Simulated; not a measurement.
# Zr2Rh6, a composed functional: a self-consistent calculation at fixed positions

Program: an electronic-structure code (development build), plane waves with its own PAW datasets. The cell is strained, with displaced atoms. It was generated, and needn't be a real material.

## Input

Lengths are in Å, energies in eV and positions fractional. Keys for the starting density, mixing and convergence are left out.

```yaml
crystal:
  lattice:
    - [3.710957, 0.005513, -3.598287]
    - [-0.005886, 3.871914, -0.011399]
    - [3.903662, -0.017286, 3.790993]
  atoms:
    - { symbol: Zr, position: [0.985743, 0.021978, 0.000991] }
    - { symbol: Zr, position: [0.506203, 0.002035, 0.498715] }
    - { symbol: Rh, position: [0.25971, 0.486682, 0.736515] }
    - { symbol: Rh, position: [0.747461, 0.496301, 0.271751] }
    - { symbol: Rh, position: [0.985305, 0.007054, 0.490854] }
    - { symbol: Rh, position: [0.505558, 0.992761, 0.012739] }
    - { symbol: Rh, position: [0.246805, 0.490103, 0.252264] }
    - { symbol: Rh, position: [0.745061, 0.496366, 0.739817] }
kpoints:
  mp_grid: { grid: [3, 3, 2], shift: [0, 0, 0] }
magnetization:
  spin_polarized: false
scf:
  occupations: { method: fermi_dirac }
hamiltonian:
  pseudopotentials: { kind: paw }
  xc: { exchange: pbe, correlation: pbe, exx: { coeff: 0.186 } }
basis:
  ecutwfc: 420
```

## Result

The hybrid ran on the mesh above. Its free energy and density were then corrected to a 4×5×4 mesh, by adding the change that a PBE run showed between the two meshes.

- Free energy: -46797.9818 eV per cell, -5849.7477 eV per atom (its zero depends on the PAW datasets)
- Valence electrons: 126
- k-points at the start of the run: 10
- Spin: not polarised

Electrons near each atom are the smooth valence density's integral over a sphere (radii in Å: Zr 1.40, Rh 1.40). The spheres may overlap, only waves up to 11 Å⁻¹ are summed, and the values aren't ionic charges.

| Atom | Electrons |
|---|---|
| Zr 1 | 10.49 |
| Zr 2 | 10.68 |
| Rh 3 | 16.70 |
| Rh 4 | 16.86 |
| Rh 5 | 16.83 |
| Rh 6 | 16.73 |
| Rh 7 | 16.73 |
| Rh 8 | 16.80 |

Long-wave Fourier components of the smooth valence density, as its integral over the cell times exp(-iG·r), in electrons:

| h k l | d, Å | Re | Im |
|---|---|---|---|
| 0 0 1 | 5.439 | -4.42 | -2.09 |
| 1 0 0 | 5.167 | -1.38 | 3.04 |
| 0 1 0 | 3.872 | -10.3 | -3.62 |
| 1 0 1 | 3.804 | -10.1 | -2.54 |
| 1 0 -1 | 3.691 | -9.97 | -0.71 |
| 0 1 -1 | 3.164 | 3.00 | 2.04 |
| 0 1 1 | 3.145 | 3.47 | -1.31 |
| 1 1 0 | 3.102 | -0.17 | 0.47 |
| 1 -1 0 | 3.095 | 1.82 | 3.85 |
| 0 0 2 | 2.720 | -8.83 | -0.41 |
| 1 -1 1 | 2.717 | -8.90 | 2.90 |
| 1 1 1 | 2.709 | -9.07 | 0.84 |
| 1 1 -1 | 2.679 | -9.18 | -1.07 |
| 1 -1 -1 | 2.664 | -9.48 | 0.12 |

This state isn't known to be the ground state.
